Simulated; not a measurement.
# F6SrP, a composed functional: a self-consistent calculation at fixed positions

Program: an electronic-structure code (development build), plane waves with its own PAW datasets. The cell is a known structure type with other elements put in, at an estimated volume. It was generated, and needn't be a real material.

## Input

Lengths are in Å, energies in eV and positions fractional. Keys for the starting density, mixing and convergence are left out.

```yaml
crystal:
  lattice:
    - [0.0, 4.135692, 4.135692]
    - [4.135692, 0.0, 4.135692]
    - [4.135692, 4.135692, 0.0]
  atoms:
    - { symbol: F, position: [0.75, 0.25, 0.25] }
    - { symbol: F, position: [0.25, 0.75, 0.25] }
    - { symbol: F, position: [0.25, 0.75, 0.75] }
    - { symbol: F, position: [0.75, 0.25, 0.75] }
    - { symbol: F, position: [0.25, 0.25, 0.75] }
    - { symbol: F, position: [0.75, 0.75, 0.25] }
    - { symbol: Sr, position: [0.5, 0.5, 0.5] }
    - { symbol: P, position: [0.0, 0.0, 0.0] }
kpoints:
  mp_grid: { grid: [4, 4, 4], shift: [0.0, 0.0, 0.0] }
magnetization:
  spin_polarized: false
scf:
  occupations: { method: gaussian, width: 0.266 }
  lower_state_search: "off"
hamiltonian:
  pseudopotentials: { kind: paw }
  xc: { exchange: slater, correlation: vwn5 }
basis:
  ecutwfc: 420
```

## Result

- Free energy: -8933.8172 eV per cell, -1116.7272 eV per atom (its zero depends on the PAW datasets)
- Energy extrapolated to zero smearing: -8933.7645 eV per cell
- Valence electrons: 57
- k-points at the start of the run: 8
- Spin: not polarised

Electrons near each atom are the smooth valence density's integral over a sphere (radii in Å: F 0.96, Sr 1.40, P 1.39). The spheres may overlap, only waves up to 11 Å⁻¹ are summed, and the values aren't ionic charges.

| Atom | Electrons |
|---|---|
| F 1 | 6.64 |
| F 2 | 6.64 |
| F 3 | 6.64 |
| F 4 | 6.64 |
| F 5 | 6.64 |
| F 6 | 6.64 |
| Sr 7 | 8.89 |
| P 8 | 4.04 |

Long-wave Fourier components of the smooth valence density, as its integral over the cell times exp(-iG·r), in electrons:

| h k l | d, Å | Re | Im |
|---|---|---|---|
| 0 0 1 | 4.776 | -4.18 | 0.00 |
| 0 1 0 | 4.776 | -4.18 | 0.00 |
| 1 0 0 | 4.776 | -4.18 | 0.00 |
| 1 1 1 | 4.776 | -4.18 | 0.00 |
| 0 1 1 | 4.136 | 21.0 | 0.00 |
| 1 0 1 | 4.136 | 21.0 | 0.00 |
| 1 1 0 | 4.136 | 21.0 | 0.00 |
| 0 1 -1 | 2.924 | -4.88 | 0.00 |
| 1 0 -1 | 2.924 | -4.88 | 0.00 |
| 1 1 2 | 2.924 | -4.88 | 0.00 |
| 1 2 1 | 2.924 | -4.88 | 0.00 |
| 1 -1 0 | 2.924 | -4.88 | 0.00 |
| 2 1 1 | 2.924 | -4.88 | 0.00 |
| 1 1 -1 | 2.494 | -2.82 | 0.00 |

This state isn't known to be the ground state.
